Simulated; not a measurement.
# Ca2, revPBE: a self-consistent calculation at fixed positions

Program: an electronic-structure code (development build), plane waves with its own PAW datasets. The cell is a known structure type with other elements put in, at an estimated volume. It was generated, and needn't be a real material.

## Input

Lengths are in Å, energies in eV and positions fractional. Keys for the starting density, mixing and convergence are left out.

```yaml
crystal:
  lattice:
    - [1.708162, 2.958621, 0.0]
    - [-1.708162, 2.958621, 0.0]
    - [0.0, 0.0, 5.578437]
  atoms:
    - { symbol: Ca, position: [0.33333, 0.33334, 0.25] }
    - { symbol: Ca, position: [0.66666, 0.66667, 0.75] }
kpoints:
  mp_grid: { grid: [6, 6, 3], shift: [0.0, 0.0, 0.0] }
magnetization:
  spin_polarized: false
scf:
  occupations: { method: tetrahedron }
  lower_state_search: "off"
hamiltonian:
  pseudopotentials: { kind: paw }
  xc: revpbe
basis:
  ecutwfc: 420
```

## Result

- Free energy: -3638.8505 eV per cell, -1819.4252 eV per atom (its zero depends on the PAW datasets)
- Valence electrons: 20
- k-points at the start of the run: 14
- Spin: not polarised

Electrons near each atom are the smooth valence density's integral over a sphere (radii in Å: Ca 1.40). The spheres may overlap, only waves up to 11 Å⁻¹ are summed, and the values aren't ionic charges.

| Atom | Electrons |
|---|---|
| Ca 1 | 8.57 |
| Ca 2 | 8.57 |

Long-wave Fourier components of the smooth valence density, as its integral over the cell times exp(-iG·r), in electrons:

| h k l | d, Å | Re | Im |
|---|---|---|---|
| 0 1 0 | 2.959 | -5.39 | 0.00 |
| 1 0 0 | 2.959 | -5.39 | 0.00 |
| 1 1 0 | 2.959 | -5.39 | 0.00 |
| 0 0 2 | 2.789 | -10.4 | 0.00 |
| 0 1 1 | 2.614 | -8.62 | 0.00 |
| 0 1 -1 | 2.614 | 8.62 | 0.00 |
| 1 0 1 | 2.614 | -8.62 | 0.00 |
| 1 0 -1 | 2.614 | 8.62 | 0.00 |
| 1 1 1 | 2.614 | 8.62 | 0.00 |
| 1 1 -1 | 2.614 | -8.62 | 0.00 |
| 0 1 2 | 2.030 | 3.74 | 0.00 |
| 0 1 -2 | 2.030 | 3.74 | 0.00 |
| 1 0 2 | 2.030 | 3.74 | 0.00 |
| 1 0 -2 | 2.030 | 3.74 | 0.00 |

This state isn't known to be the ground state.
